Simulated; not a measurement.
# Se2NaCr, PBE: a self-consistent calculation at fixed positions

Program: an electronic-structure code (development build), plane waves with its own PAW datasets. The cell is a known structure type with other elements put in, at an estimated volume. It was generated, and needn't be a real material.

## Input

Lengths are in Å, energies in eV and positions fractional. Keys for the starting density, mixing and convergence are left out.

```yaml
crystal:
  lattice:
    - [3.622632, 0.0, 0.0]
    - [-1.811316, 3.137292, 0.0]
    - [-1.811316, 1.045764, 6.732656]
  atoms:
    - { symbol: Se, position: [0.264, 0.736, 0.792] }
    - { symbol: Se, position: [0.736, 0.264, 0.208] }
    - { symbol: Na, position: [0.5, 0.5, 0.5] }
    - { symbol: Cr, position: [0.0, 0.0, 0.0] }
kpoints:
  mp_grid: { grid: [6, 6, 3], shift: [0.5, 0.5, 0.5] }
magnetization:
  spin_polarized: false
scf:
  occupations: { method: fermi_dirac }
  lower_state_search: "off"
hamiltonian:
  pseudopotentials: { kind: paw }
  xc: pbe
basis:
  ecutwfc: 420
```

## Result

- Free energy: -15804.2386 eV per cell, -3951.0597 eV per atom (its zero depends on the PAW datasets)
- Energy extrapolated to zero smearing: -15804.1310 eV per cell
- Valence electrons: 55
- k-points at the start of the run: 33
- Spin: not polarised

Electrons near each atom are the smooth valence density's integral over a sphere (radii in Å: Se 1.40, Na 1.40, Cr 1.40). The spheres may overlap, only waves up to 11 Å⁻¹ are summed, and the values aren't ionic charges.

| Atom | Electrons |
|---|---|
| Se 1 | 15.14 |
| Se 2 | 15.14 |
| Na 3 | 8.33 |
| Cr 4 | 13.39 |

Long-wave Fourier components of the smooth valence density, as its integral over the cell times exp(-iG·r), in electrons:

| h k l | d, Å | Re | Im |
|---|---|---|---|
| 0 0 1 | 6.733 | 12.1 | 0.00 |
| 0 0 2 | 3.366 | -3.30 | 0.00 |
| 0 1 0 | 3.100 | 0.90 | 0.00 |
| 1 0 0 | 3.100 | 0.90 | 0.00 |
| 1 -1 -1 | 3.100 | 0.90 | 0.00 |
| 0 1 1 | 2.996 | -5.47 | 0.00 |
| 1 0 -1 | 2.996 | -5.47 | 0.00 |
| 1 -1 0 | 2.996 | -5.47 | 0.00 |
| 0 1 -1 | 2.665 | 33.7 | 0.00 |
| 1 -1 -2 | 2.665 | 33.7 | 0.00 |
| 1 0 1 | 2.665 | 33.7 | 0.00 |
| 0 1 2 | 2.478 | -6.02 | 0.00 |
| 1 0 -2 | 2.478 | -6.02 | 0.00 |
| 1 -1 1 | 2.478 | -6.02 | 0.00 |

This state isn't known to be the ground state.
